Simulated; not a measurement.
# Mn2VGa, r2SCAN +U: a self-consistent calculation at fixed positions

Program: an electronic-structure code (development build), plane waves with its own PAW datasets. The cell is strained, with displaced atoms. It was generated, and needn't be a real material.

## Input

Lengths are in Å, energies in eV and positions fractional. Keys for the starting density, mixing and convergence are left out.

```yaml
crystal:
  lattice:
    - [0.058754, 2.828064, 2.834906]
    - [3.123444, 0.029481, 2.864178]
    - [3.170414, 2.904306, -0.017489]
  atoms:
    - { symbol: Mn, position: [0.222148, 0.274111, 0.277014] }
    - { symbol: Mn, position: [0.74989, 0.743666, 0.744292] }
    - { symbol: V, position: [0.50055, 0.522701, 0.480772] }
    - { symbol: Ga, position: [0.017374, 0.998903, 0.985809] }
kpoints:
  mp_grid: { grid: [5, 5, 5], shift: [0.5, 0.0, 0.5] }
magnetization:
  spin_polarized: false
scf:
  occupations: { method: fermi_dirac }
  lower_state_search: "off"
hamiltonian:
  pseudopotentials: { kind: paw }
  xc: r2scan
  hubbard:
    projectors: all-electron-ortho-atomic
    sites:
      - { species: Mn, l: d, u_eff: 3.64 }
      - { species: V, l: d, u_eff: 4.57 }
basis:
  ecutwfc: 500
```

## Result

- Free energy: -14502.2273 eV per cell, -3625.5568 eV per atom (its zero depends on the PAW datasets)
- Energy extrapolated to zero smearing: -14502.1885 eV per cell
- Valence electrons: 56
- k-points at the start of the run: 63
- Spin: not polarised

Electrons near each atom are the smooth valence density's integral over a sphere (radii in Å: Mn 1.40, V 1.40, Ga 1.40). The spheres may overlap, only waves up to 11 Å⁻¹ are summed, and the values aren't ionic charges.

| Atom | Electrons |
|---|---|
| Mn 1 | 14.90 |
| Mn 2 | 14.88 |
| V 3 | 12.43 |
| Ga 4 | 12.59 |

Eigenvalues of the Hubbard occupation matrices (for one spin):

- Mn 1 3d: 0.25 0.27 0.77 0.83 0.84
- Mn 2 3d: 0.23 0.28 0.78 0.84 0.84
- V 3 3d: 0.13 0.17 0.47 0.56 0.60

Long-wave Fourier components of the smooth valence density, as the integral over the cell of the density times exp(-iG·r), in electrons:

| h k l | d, Å | Re | Im |
|---|---|---|---|
| 0 0 1 | 3.443 | -1.66 | -0.09 |
| 1 1 1 | 3.412 | 3.21 | 0.01 |
| 0 1 0 | 3.373 | -1.39 | 1.48 |
| 1 0 0 | 3.326 | 2.60 | -0.85 |
| 0 1 1 | 3.116 | -2.95 | 3.29 |
| 1 1 0 | 2.858 | -3.52 | -2.74 |
| 1 0 1 | 2.850 | -3.42 | 0.34 |
| 1 1 2 | 2.141 | 28.9 | -0.45 |
| 1 2 1 | 2.111 | 28.5 | -2.45 |
| 1 0 -1 | 2.102 | 28.2 | 0.22 |
| 1 -1 0 | 2.067 | 27.8 | 2.16 |
| 0 1 -1 | 2.035 | 27.8 | -1.92 |
| 2 1 1 | 2.002 | 27.4 | -0.22 |
| 0 1 2 | 1.867 | 5.30 | -0.05 |

This state isn't known to be the ground state. Spin polarisation was switched off, and a magnetic state may lie much lower.
